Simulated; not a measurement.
# Si2Sn2Ho, r2SCAN: a self-consistent calculation at fixed positions

Program: an electronic-structure code (development build), plane waves with its own PAW datasets. The cell is a known structure type with other elements put in, at an estimated volume. It was generated, and needn't be a real material.

## Input

Lengths are in Å, energies in eV and positions fractional. Keys for the starting density, mixing and convergence are left out.

```yaml
crystal:
  lattice:
    - [0.0, 4.436623, 0.0]
    - [4.436623, 0.0, 0.0]
    - [2.218312, 2.218312, -5.199005]
  atoms:
    - { symbol: Si, position: [0.381, 0.381, 0.238] }
    - { symbol: Si, position: [0.619, 0.619, 0.762] }
    - { symbol: Sn, position: [0.75, 0.25, 0.5] }
    - { symbol: Sn, position: [0.25, 0.75, 0.5] }
    - { symbol: Ho, position: [0.0, 0.0, 0.0] }
kpoints:
  mp_grid: { grid: [5, 5, 4], shift: [0.0, 0.0, 0.5] }
magnetization:
  spin_polarized: false
scf:
  occupations: { method: fermi_dirac }
  lower_state_search: standard
hamiltonian:
  pseudopotentials: { kind: paw }
  xc: r2scan
basis:
  ecutwfc: 500
```

## Result

- Free energy: -24681.9284 eV per cell, -4936.3857 eV per atom (its zero depends on the PAW datasets)
- Energy extrapolated to zero smearing: -24681.7164 eV per cell
- Valence electrons: 57
- k-points at the start of the run: 50 (the crystal's symmetry wasn't imposed)
- Spin: not polarised

Electrons near each atom are the smooth valence density's integral over a sphere (radii in Å: Si 1.40, Sn 1.40, Ho 1.40). The spheres may overlap, only waves up to 11 Å⁻¹ are summed, and the values aren't ionic charges.

| Atom | Electrons |
|---|---|
| Si 1 | 3.54 |
| Si 2 | 3.54 |
| Sn 3 | 12.55 |
| Sn 4 | 12.55 |
| Ho 5 | 18.90 |

Long-wave Fourier components of the smooth valence density, as its integral over the cell times exp(-iG·r), in electrons:

| h k l | d, Å | Re | Im |
|---|---|---|---|
| 0 0 1 | 5.199 | -4.73 | 0.00 |
| 0 1 1 | 4.081 | 13.1 | 0.00 |
| 1 0 1 | 4.081 | 13.1 | 0.00 |
| 0 1 0 | 4.081 | 13.1 | 0.00 |
| 1 0 0 | 4.081 | 13.1 | 0.00 |
| 1 -1 0 | 3.137 | -0.55 | 0.00 |
| 1 1 1 | 3.137 | -0.55 | 0.00 |
| 0 1 2 | 2.731 | 13.7 | 0.00 |
| 1 0 2 | 2.731 | 13.7 | 0.00 |
| 0 1 -1 | 2.731 | 13.7 | 0.00 |
| 1 0 -1 | 2.731 | 13.7 | 0.00 |
| 1 1 2 | 2.686 | 27.3 | 0.00 |
| 1 -1 1 | 2.686 | 27.3 | 0.00 |
| 1 -1 -1 | 2.686 | 27.3 | 0.00 |

This state isn't known to be the ground state.
